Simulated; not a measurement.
# La2CuSi2, HSE06: a self-consistent calculation at fixed positions

Program: an electronic-structure code (development build), plane waves with its own PAW datasets. The cell is a crystal's, with a point defect. It was generated, and needn't be a real material.

## Input

Lengths are in Å, energies in eV and positions fractional. Keys for the starting density, mixing and convergence are left out.

```yaml
crystal:
  lattice:
    - [4.322031, 0.040778, 0.095049]
    - [-2.125701, 3.634763, -0.067137]
    - [0.181718, -0.043296, 8.186]
  atoms:
    - { symbol: La, position: [0.99491, 0.002397, 0.998395] }
    - { symbol: La, position: [0.975885, 0.992774, 0.502032] }
    - { symbol: Cu, position: [0.359109, 0.684484, 0.249177] }
    - { symbol: Si, position: [0.331379, 0.659742, 0.747877] }
    - { symbol: Si, position: [0.65995, 0.341567, 0.257624] }
kpoints:
  mp_grid: { grid: [3, 3, 2], shift: [0, 0, 0] }
magnetization:
  spin_polarized: false
scf:
  occupations: { method: fermi_dirac }
hamiltonian:
  pseudopotentials: { kind: paw }
  xc: hse06
basis:
  ecutwfc: 420
```

## Result

The hybrid ran on the mesh above. Its free energy and density were then corrected to a 5×5×3 mesh, by adding the change that a PBE run showed between the two meshes.

- Free energy: -20408.2347 eV per cell, -4081.6469 eV per atom (its zero depends on the PAW datasets)
- Valence electrons: 49
- k-points at the start of the run: 10
- Spin: not polarised

Electrons near each atom are the smooth valence density's integral over a sphere (radii in Å: La 1.40, Cu 1.40, Si 1.40). The spheres may overlap, only waves up to 11 Å⁻¹ are summed, and the values aren't ionic charges.

| Atom | Electrons |
|---|---|
| La 1 | 8.11 |
| La 2 | 8.14 |
| Cu 3 | 18.69 |
| Si 4 | 3.08 |
| Si 5 | 3.41 |

Long-wave Fourier components of the smooth valence density, as its integral over the cell times exp(-iG·r), in electrons:

| h k l | d, Å | Re | Im |
|---|---|---|---|
| 0 0 1 | 8.180 | -0.13 | -18.0 |
| 0 0 2 | 4.090 | -8.56 | -0.05 |
| 1 0 0 | 3.750 | -1.16 | -11.3 |
| 1 -1 0 | 3.687 | 1.84 | 14.8 |
| 0 1 0 | 3.655 | 2.32 | 14.6 |
| 1 0 1 | 3.452 | -9.23 | 9.28 |
| 1 -1 1 | 3.417 | 10.9 | 6.89 |
| 1 0 -1 | 3.367 | 9.43 | -10.6 |
| 0 1 -1 | 3.351 | -11.6 | -6.38 |
| 0 1 1 | 3.323 | 11.6 | 6.04 |
| 1 -1 -1 | 3.308 | -11.0 | -7.09 |
| 1 0 2 | 2.810 | 16.6 | 11.5 |
| 1 -1 2 | 2.800 | 14.4 | -11.9 |
| 0 1 -2 | 2.740 | 12.9 | -12.6 |

This state isn't known to be the ground state.
